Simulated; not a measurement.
# DyAu, a composed functional: a self-consistent calculation at fixed positions

Program: an electronic-structure code (development build), plane waves with its own PAW datasets. The cell matches entry 1510119 of the Crystallography Open Database, at 1.049 times its volume per atom.

## Input

Lengths are in Å, energies in eV and positions fractional. Keys for the starting density, mixing and convergence are left out.

```yaml
crystal:
  lattice:
    - [3.61164372, 0.0, 0.0]
    - [0.0, 3.61164372, 0.0]
    - [0.0, 0.0, 3.61164372]
  atoms:
    - { symbol: Dy, position: [0.5, 0.5, 0.5] }
    - { symbol: Au, position: [0.0, 0.0, 0.0] }
kpoints:
  mp_grid: { grid: [5, 5, 5], shift: [0.5, 0.5, 0.5] }
magnetization:
  spin_polarized: false
scf:
  occupations: { method: cold, width: 0.2377 }
  lower_state_search: "off"
hamiltonian:
  pseudopotentials: { kind: paw }
  xc: { exchange: { rpbe: 0.88, b88: 0.12 }, correlation: pbesol }
basis:
  ecutwfc: 420
```

## Result

- Free energy: -23812.1978 eV per cell, -11906.0989 eV per atom (its zero depends on the PAW datasets)
- Energy extrapolated to zero smearing: -23812.1408 eV per cell
- Valence electrons: 39
- k-points at the start of the run: 10
- Spin: not polarised

Electrons near each atom are the smooth valence density's integral over a sphere (radii in Å: Dy 1.40, Au 1.40). The spheres may overlap, only waves up to 11 Å⁻¹ are summed, and the values aren't ionic charges.

| Atom | Electrons |
|---|---|
| Dy 1 | 17.90 |
| Au 2 | 17.90 |

Long-wave Fourier components of the smooth valence density, as its integral over the cell times exp(-iG·r), in electrons:

| h k l | d, Å | Re | Im |
|---|---|---|---|
| 0 0 1 | 3.612 | -0.71 | 0.00 |
| 0 1 0 | 3.612 | -0.71 | 0.00 |
| 1 0 0 | 3.612 | -0.71 | 0.00 |
| 0 1 1 | 2.554 | 21.1 | 0.00 |
| 0 1 -1 | 2.554 | 21.1 | 0.00 |
| 1 0 1 | 2.554 | 21.1 | 0.00 |
| 1 0 -1 | 2.554 | 21.1 | 0.00 |
| 1 1 0 | 2.554 | 21.1 | 0.00 |
| 1 -1 0 | 2.554 | 21.1 | 0.00 |
| 1 1 1 | 2.085 | -1.76 | 0.00 |
| 1 1 -1 | 2.085 | -1.76 | 0.00 |
| 1 -1 1 | 2.085 | -1.76 | 0.00 |
| 1 -1 -1 | 2.085 | -1.76 | 0.00 |
| 0 0 2 | 1.806 | 13.4 | 0.00 |

A later search on this cell and these settings reached a state 1.5 meV per atom lower, so the state above isn't the ground state.
